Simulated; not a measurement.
# Pt2I2Bi, PBE: a self-consistent calculation at fixed positions

Program: an electronic-structure code (development build), plane waves with its own PAW datasets. The cell is a crystal's, with a point defect. It was generated, and needn't be a real material.

## Input

Lengths are in Å, energies in eV and positions fractional. Keys for the starting density, mixing and convergence are left out.

```yaml
crystal:
  lattice:
    - [-0.008899, 4.604086, 0.011399]
    - [4.56628, -0.008899, -0.044645]
    - [2.349979, 2.279392, -7.117506]
  atoms:
    - { symbol: Pt, position: [0.238392, 0.713242, 0.540237] }
    - { symbol: I, position: [0.741622, 0.263626, 0.490537] }
    - { symbol: Pt, position: [0.362279, 0.340007, 0.310548] }
    - { symbol: I, position: [0.697554, 0.673289, 0.673534] }
    - { symbol: Bi, position: [0.989648, 0.977165, 0.007038] }
kpoints:
  mp_grid: { grid: [4, 4, 3], shift: [0.0, 0.0, 0.5] }
magnetization:
  spin_polarized: false
scf:
  occupations: { method: gaussian, width: 0.0617 }
  lower_state_search: "off"
hamiltonian:
  pseudopotentials: { kind: paw }
  xc: pbe
basis:
  ecutwfc: 420
```

## Result

- Free energy: -52461.1559 eV per cell, -10492.2312 eV per atom (its zero depends on the PAW datasets)
- Energy extrapolated to zero smearing: -52461.1498 eV per cell
- Valence electrons: 85
- k-points at the start of the run: 26
- Spin: not polarised

Electrons near each atom are the smooth valence density's integral over a sphere (radii in Å: Pt 1.40, I 1.40, Bi 1.40). The spheres may overlap, only waves up to 11 Å⁻¹ are summed, and the values aren't ionic charges.

| Atom | Electrons |
|---|---|
| Pt 1 | 17.13 |
| I 2 | 15.28 |
| Pt 3 | 16.86 |
| I 4 | 15.41 |
| Bi 5 | 12.56 |

Long-wave Fourier components of the smooth valence density, as its integral over the cell times exp(-iG·r), in electrons:

| h k l | d, Å | Re | Im |
|---|---|---|---|
| 0 0 1 | 7.100 | -30.9 | 0.85 |
| 1 0 0 | 4.386 | -2.27 | 0.91 |
| 1 0 1 | 4.373 | -0.80 | 4.51 |
| 0 1 1 | 4.372 | -4.92 | 0.68 |
| 0 1 0 | 4.322 | -7.19 | 1.95 |
| 0 0 2 | 3.550 | 15.8 | -6.27 |
| 0 1 2 | 3.319 | 34.4 | 2.44 |
| 1 0 -1 | 3.308 | 26.5 | -4.04 |
| 1 0 2 | 3.292 | 23.8 | -2.09 |
| 0 1 -1 | 3.254 | 37.4 | -0.20 |
| 1 -1 0 | 3.248 | 8.37 | -3.58 |
| 1 1 1 | 3.236 | 7.82 | -3.42 |
| 1 -1 -1 | 2.974 | 19.9 | 3.99 |
| 1 1 2 | 2.956 | 21.2 | -0.22 |

This state isn't known to be the ground state.
